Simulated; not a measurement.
# K2O2Au2, PBE: a self-consistent calculation at fixed positions

Program: an electronic-structure code (development build), plane waves with its own PAW datasets. The cell is a known structure type with other elements put in, at an estimated volume. It was generated, and needn't be a real material.

## Input

Lengths are in Å, energies in eV and positions fractional. Keys for the starting density, mixing and convergence are left out.

```yaml
crystal:
  lattice:
    - [2.968208, 3.705324, 0.0]
    - [2.968208, -3.705324, 0.0]
    - [0.0, 0.0, -6.098907]
  atoms:
    - { symbol: K, position: [0.3655, 0.6345, 0.75] }
    - { symbol: K, position: [0.6345, 0.3655, 0.25] }
    - { symbol: O, position: [0.7847, 0.2153, 0.75] }
    - { symbol: O, position: [0.2153, 0.7847, 0.25] }
    - { symbol: Au, position: [0.0, 0.0, 0.0] }
    - { symbol: Au, position: [0.0, 0.0, 0.5] }
kpoints:
  mp_grid: { grid: [4, 4, 3], shift: [0.5, 0.5, 0.0] }
magnetization:
  spin_polarized: false
scf:
  occupations: { method: fermi_dirac }
  lower_state_search: "off"
hamiltonian:
  pseudopotentials: { kind: paw }
  xc: pbe
basis:
  ecutwfc: 420
```

## Result

- Free energy: -30508.0496 eV per cell, -5084.6749 eV per atom (its zero depends on the PAW datasets)
- Energy extrapolated to zero smearing: -30508.0494 eV per cell
- Valence electrons: 68
- k-points at the start of the run: 12
- Spin: not polarised

Electrons near each atom are the smooth valence density's integral over a sphere (radii in Å: K 1.40, O 0.95, Au 1.40). The spheres may overlap, only waves up to 11 Å⁻¹ are summed, and the values aren't ionic charges.

| Atom | Electrons |
|---|---|
| K 1 | 7.85 |
| K 2 | 7.85 |
| O 3 | 5.45 |
| O 4 | 5.45 |
| Au 5 | 17.77 |
| Au 6 | 17.77 |

Long-wave Fourier components of the smooth valence density, as the integral over the cell of the density times exp(-iG·r), in electrons:

| h k l | d, Å | Re | Im |
|---|---|---|---|
| 0 1 0 | 4.633 | 24.1 | 0.00 |
| 1 0 0 | 4.633 | 24.1 | 0.00 |
| 1 -1 0 | 3.705 | 16.7 | 0.00 |
| 0 1 1 | 3.689 | 0.85 | 0.00 |
| 0 1 -1 | 3.689 | -0.85 | 0.00 |
| 1 0 1 | 3.689 | -0.85 | 0.00 |
| 1 0 -1 | 3.689 | 0.85 | 0.00 |
| 1 -1 1 | 3.167 | -14.2 | 0.00 |
| 1 -1 -1 | 3.167 | 14.2 | 0.00 |
| 0 0 2 | 3.050 | 4.39 | 0.00 |
| 1 1 0 | 2.968 | 41.7 | 0.00 |
| 0 1 2 | 2.547 | 24.0 | 0.00 |
| 0 1 -2 | 2.547 | 24.0 | 0.00 |
| 1 0 2 | 2.547 | 24.0 | 0.00 |

This state isn't known to be the ground state.
